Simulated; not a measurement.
# Ti2Ga2Ir3, PBE: a self-consistent calculation at fixed positions

Program: an electronic-structure code (development build), plane waves with its own PAW datasets. The cell is a crystal's, with a point defect. It was generated, and needn't be a real material.

## Input

Lengths are in Å, energies in eV and positions fractional. Keys for the starting density, mixing and convergence are left out.

```yaml
crystal:
  lattice:
    - [-3.06391, 0.041013, 3.149535]
    - [2.955104, 0.005556, 3.040729]
    - [-0.035457, 6.028173, 0.046569]
  atoms:
    - { symbol: Ti, position: [0.892309, 0.033556, 0.515924] }
    - { symbol: Ti, position: [0.505465, 0.523344, 0.996042] }
    - { symbol: Ga, position: [0.968973, 0.014912, 0.9578] }
    - { symbol: Ga, position: [0.541583, 0.578762, 0.458451] }
    - { symbol: Ir, position: [0.071156, 0.590402, 0.252608] }
    - { symbol: Ir, position: [0.450352, 0.054304, 0.740378] }
    - { symbol: Ir, position: [0.992186, 0.506038, 0.758225] }
kpoints:
  mp_grid: { grid: [4, 4, 3], shift: [0.0, 0.0, 0.5] }
magnetization:
  spin_polarized: false
scf:
  occupations: { method: fermi_dirac }
  lower_state_search: "off"
hamiltonian:
  pseudopotentials: { kind: paw }
  xc: pbe
basis:
  ecutwfc: 420
```

## Result

- Free energy: -48373.6263 eV per cell, -6910.5180 eV per atom (its zero depends on the PAW datasets)
- Energy extrapolated to zero smearing: -48373.5408 eV per cell
- Valence electrons: 101
- k-points at the start of the run: 26
- Spin: not polarised

Electrons near each atom are the smooth valence density's integral over a sphere (radii in Å: Ti 1.40, Ga 1.40, Ir 1.40). The spheres may overlap, only waves up to 11 Å⁻¹ are summed, and the values aren't ionic charges.

| Atom | Electrons |
|---|---|
| Ti 1 | 11.38 |
| Ti 2 | 11.20 |
| Ga 3 | 12.62 |
| Ga 4 | 12.44 |
| Ir 5 | 16.15 |
| Ir 6 | 16.27 |
| Ir 7 | 16.25 |

Long-wave Fourier components of the smooth valence density, as its integral over the cell times exp(-iG·r), in electrons:

| h k l | d, Å | Re | Im |
|---|---|---|---|
| 0 0 1 | 6.027 | -0.35 | 16.0 |
| 1 0 0 | 4.392 | 10.5 | 1.86 |
| 0 1 0 | 4.238 | -10.4 | 6.62 |
| 1 0 1 | 3.582 | 2.54 | -9.62 |
| 1 0 -1 | 3.518 | 7.55 | -0.78 |
| 0 1 1 | 3.471 | 11.8 | 11.9 |
| 0 1 -1 | 3.463 | -10.4 | -16.6 |
| 1 1 0 | 3.093 | 3.97 | 5.49 |
| 0 0 2 | 3.014 | 0.26 | 8.26 |
| 1 -1 0 | 3.008 | 1.59 | 3.00 |
| 1 1 1 | 2.769 | 8.59 | -9.82 |
| 1 1 -1 | 2.736 | -2.44 | 14.0 |
| 1 -1 1 | 2.704 | 6.74 | -10.1 |
| 1 -1 -1 | 2.679 | -1.96 | 2.82 |

This state isn't known to be the ground state.
